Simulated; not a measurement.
# Tm6Si2Mn6Ga4Zn4P4Yb2, a composed functional: a self-consistent calculation at fixed positions

Program: an electronic-structure code (development build), plane waves with its own PAW datasets. The cell is a stack of two films. It was generated, and needn't be a real material.

## Input

Lengths are in Å, energies in eV and positions fractional. Keys for the starting density, mixing and convergence are left out.

```yaml
crystal:
  lattice:
    - [4.041776, -0.004346, -0.000316]
    - [0.007197, -6.669772, 0.0005]
    - [-0.001487, -0.001423, 18.999794]
  atoms:
    - { symbol: Tm, position: [0.53376, 0.574791, 0.218384] }
    - { symbol: Tm, position: [0.522925, 0.097131, 0.522408] }
    - { symbol: Tm, position: [0.564726, 0.097499, 0.164371] }
    - { symbol: Tm, position: [0.600855, 0.57411, 0.49026] }
    - { symbol: Tm, position: [0.583997, 0.415785, 0.038325] }
    - { symbol: Tm, position: [0.548194, 0.9443, 0.357592] }
    - { symbol: Si, position: [0.530211, 0.886953, 0.032683] }
    - { symbol: Si, position: [0.562328, 0.359145, 0.355878] }
    - { symbol: Mn, position: [0.050958, 0.745904, 0.103995] }
    - { symbol: Mn, position: [0.080292, 0.246919, 0.430717] }
    - { symbol: Mn, position: [0.035121, 0.220291, 0.276101] }
    - { symbol: Mn, position: [0.064561, 0.711796, 0.59933] }
    - { symbol: Mn, position: [0.077503, 0.11087, 0.040054] }
    - { symbol: Mn, position: [0.038064, 0.61523, 0.34767] }
    - { symbol: Ga, position: [0.078004, 0.370733, 0.141784] }
    - { symbol: Ga, position: [0.057721, 0.863039, 0.464223] }
    - { symbol: Ga, position: [0.063471, 0.858088, 0.244753] }
    - { symbol: Ga, position: [0.052095, 0.357142, 0.563339] }
    - { symbol: Zn, position: [0.800721, 0.987321, 0.722797] }
    - { symbol: Zn, position: [0.288171, 0.963578, 0.902646] }
    - { symbol: Zn, position: [0.299232, 0.682708, 0.775854] }
    - { symbol: Zn, position: [0.85885, 0.676976, 0.957606] }
    - { symbol: P, position: [0.775443, 0.562222, 0.720385] }
    - { symbol: P, position: [0.313991, 0.583594, 0.903533] }
    - { symbol: P, position: [0.330609, 0.086639, 0.790527] }
    - { symbol: P, position: [0.818848, 0.087138, 0.95418] }
    - { symbol: Yb, position: [0.343814, 0.322778, 0.675354] }
    - { symbol: Yb, position: [0.877269, 0.325823, 0.839896] }
kpoints:
  mp_grid: { grid: [5, 3, 1], shift: [0.0, 0.0, 0.0] }
magnetization:
  spin_polarized: false
scf:
  occupations: { method: fermi_dirac }
  lower_state_search: "off"
hamiltonian:
  pseudopotentials: { kind: paw }
  xc: { exchange: rpw86, correlation: pbe }
basis:
  ecutwfc: 420
```

## Result

- Free energy: -162160.3265 eV per cell, -5791.4402 eV per atom (its zero depends on the PAW datasets)
- Energy extrapolated to zero smearing: -162158.8873 eV per cell
- Valence electrons: 404
- k-points at the start of the run: 8
- Spin: not polarised

Electrons near each atom are the smooth valence density's integral over a sphere (radii in Å: Tm 1.40, Si 1.40, Mn 1.40, Ga 1.40, Zn 1.40, P 1.39, Yb 1.40). The spheres may overlap, only waves up to 11 Å⁻¹ are summed, and the values aren't ionic charges.

| Atom | Electrons |
|---|---|
| Tm 1 | 20.99 |
| Tm 2 | 21.07 |
| Tm 3 | 21.01 |
| Tm 4 | 21.01 |
| Tm 5 | 21.06 |
| Tm 6 | 20.99 |
| Si 7 | 3.64 |
| Si 8 | 3.40 |
| Mn 9 | 14.37 |
| Mn 10 | 14.55 |
| Mn 11 | 14.39 |
| Mn 12 | 14.18 |
| Mn 13 | 15.15 |
| Mn 14 | 14.37 |
| Ga 15 | 12.43 |
| Ga 16 | 12.31 |
| Ga 17 | 12.31 |
| Ga 18 | 12.48 |
| Zn 19 | 11.21 |
| Zn 20 | 11.62 |
| Zn 21 | 11.35 |
| Zn 22 | 11.70 |
| P 23 | 4.68 |
| P 24 | 4.77 |
| P 25 | 4.82 |
| P 26 | 5.41 |
| Yb 27 | 22.30 |
| Yb 28 | 22.21 |

Long-wave Fourier components of the smooth valence density, as its integral over the cell times exp(-iG·r), in electrons:

| h k l | d, Å | Re | Im |
|---|---|---|---|
| 0 0 1 | 19.000 | -14.0 | -36.6 |
| 0 0 2 | 9.500 | 11.9 | -13.8 |
| 0 1 0 | 6.670 | -9.78 | -24.9 |
| 0 0 3 | 6.333 | -26.8 | -9.77 |
| 0 1 1 | 6.294 | 11.7 | -21.2 |
| 0 1 -1 | 6.293 | -21.2 | 7.02 |
| 0 1 2 | 5.459 | -17.7 | 17.5 |
| 0 1 -2 | 5.458 | 17.7 | -18.4 |
| 0 0 4 | 4.750 | 19.5 | -3.36 |
| 0 1 3 | 4.593 | -7.58 | 2.55 |
| 0 1 -3 | 4.592 | 11.6 | 16.1 |
| 1 0 0 | 4.042 | 8.30 | -5.78 |
| 1 0 -1 | 3.953 | 1.46 | 6.14 |
| 1 0 1 | 3.953 | 17.8 | 18.9 |

This state isn't known to be the ground state.
